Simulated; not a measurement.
# Ba4Fe8S12, PBE: a self-consistent calculation at fixed positions

Program: an electronic-structure code (development build), plane waves with its own PAW datasets. The cell is disordered. It was generated, and needn't be a real material.

## Input

Lengths are in Å, energies in eV and positions fractional. Keys for the starting density, mixing and convergence are left out.

```yaml
crystal:
  lattice:
    - [8.183795, -0.001721, 0.223401]
    - [1.086988, 7.114668, 0.356414]
    - [-1.729258, 1.825839, 9.291187]
  atoms:
    - { symbol: Ba, position: [0.737679, 0.422069, 0.399858] }
    - { symbol: Ba, position: [0.668179, 0.645203, 0.982272] }
    - { symbol: Ba, position: [0.643003, 0.996337, 0.229878] }
    - { symbol: Ba, position: [0.095957, 0.998102, 0.40059] }
    - { symbol: Fe, position: [0.989434, 0.666856, 0.233851] }
    - { symbol: Fe, position: [0.124318, 0.715974, 0.722054] }
    - { symbol: Fe, position: [0.821617, 0.020465, 0.838889] }
    - { symbol: Fe, position: [0.110316, 0.35471, 0.129059] }
    - { symbol: Fe, position: [0.450364, 0.109221, 0.792393] }
    - { symbol: Fe, position: [0.569051, 0.059048, 0.545707] }
    - { symbol: Fe, position: [0.338416, 0.551666, 0.245034] }
    - { symbol: Fe, position: [0.655716, 0.398928, 0.728542] }
    - { symbol: S, position: [0.126189, 0.037494, 0.802976] }
    - { symbol: S, position: [0.343721, 0.533916, 0.605112] }
    - { symbol: S, position: [0.036344, 0.70474, 0.970111] }
    - { symbol: S, position: [0.051404, 0.356505, 0.645396] }
    - { symbol: S, position: [0.346402, 0.471211, 0.922135] }
    - { symbol: S, position: [0.183019, 0.392785, 0.436964] }
    - { symbol: S, position: [0.449187, 0.745777, 0.425275] }
    - { symbol: S, position: [0.853417, 0.218601, 0.033184] }
    - { symbol: S, position: [0.304067, 0.812881, 0.010439] }
    - { symbol: S, position: [0.949299, 0.443126, 0.849405] }
    - { symbol: S, position: [0.416802, 0.812207, 0.685416] }
    - { symbol: S, position: [0.304215, 0.147229, 0.008263] }
kpoints:
  mp_grid: { grid: [3, 3, 2], shift: [0.5, 0.0, 0.5] }
magnetization:
  spin_polarized: false
scf:
  occupations: { method: cold, width: 0.0538 }
  lower_state_search: "off"
hamiltonian:
  pseudopotentials: { kind: paw }
  xc: pbe
basis:
  ecutwfc: 420
```

## Result

- Free energy: -70449.8096 eV per cell, -2935.4087 eV per atom (its zero depends on the PAW datasets)
- Energy extrapolated to zero smearing: -70449.8109 eV per cell
- Valence electrons: 240
- k-points at the start of the run: 9
- Spin: not polarised

Electrons near each atom are the smooth valence density's integral over a sphere (radii in Å: Ba 1.40, Fe 1.40, S 1.32). The spheres may overlap, only waves up to 11 Å⁻¹ are summed, and the values aren't ionic charges.

| Atom | Electrons |
|---|---|
| Ba 1 | 7.41 |
| Ba 2 | 7.44 |
| Ba 3 | 7.39 |
| Ba 4 | 7.37 |
| Fe 5 | 15.25 |
| Fe 6 | 15.25 |
| Fe 7 | 15.14 |
| Fe 8 | 15.24 |
| Fe 9 | 15.10 |
| Fe 10 | 15.04 |
| Fe 11 | 15.21 |
| Fe 12 | 15.11 |
| S 13 | 5.22 |
| S 14 | 5.21 |
| S 15 | 5.26 |
| S 16 | 5.22 |
| S 17 | 5.14 |
| S 18 | 5.24 |
| S 19 | 5.26 |
| S 20 | 5.23 |
| S 21 | 5.28 |
| S 22 | 5.23 |
| S 23 | 5.24 |
| S 24 | 5.27 |

Long-wave Fourier components of the smooth valence density, as its integral over the cell times exp(-iG·r), in electrons:

| h k l | d, Å | Re | Im |
|---|---|---|---|
| 0 0 1 | 9.241 | 12.8 | 22.6 |
| 1 0 0 | 7.942 | 1.58 | -15.7 |
| 0 1 0 | 6.920 | -12.3 | -1.96 |
| 1 0 -1 | 6.689 | 35.0 | 16.6 |
| 0 1 1 | 6.301 | 9.12 | 26.4 |
| 1 1 0 | 5.791 | -1.70 | 31.0 |
| 1 0 1 | 5.524 | 6.54 | -19.8 |
| 1 1 1 | 5.042 | -8.89 | 16.3 |
| 0 1 -1 | 5.000 | -17.2 | -28.9 |
| 1 -1 -1 | 4.837 | -13.9 | 21.2 |
| 1 -1 0 | 4.786 | -34.6 | 6.26 |
| 1 1 -1 | 4.783 | -7.00 | -17.6 |
| 0 0 2 | 4.621 | -39.9 | 1.46 |
| 1 0 -2 | 4.374 | 5.70 | 6.81 |

This state isn't known to be the ground state.
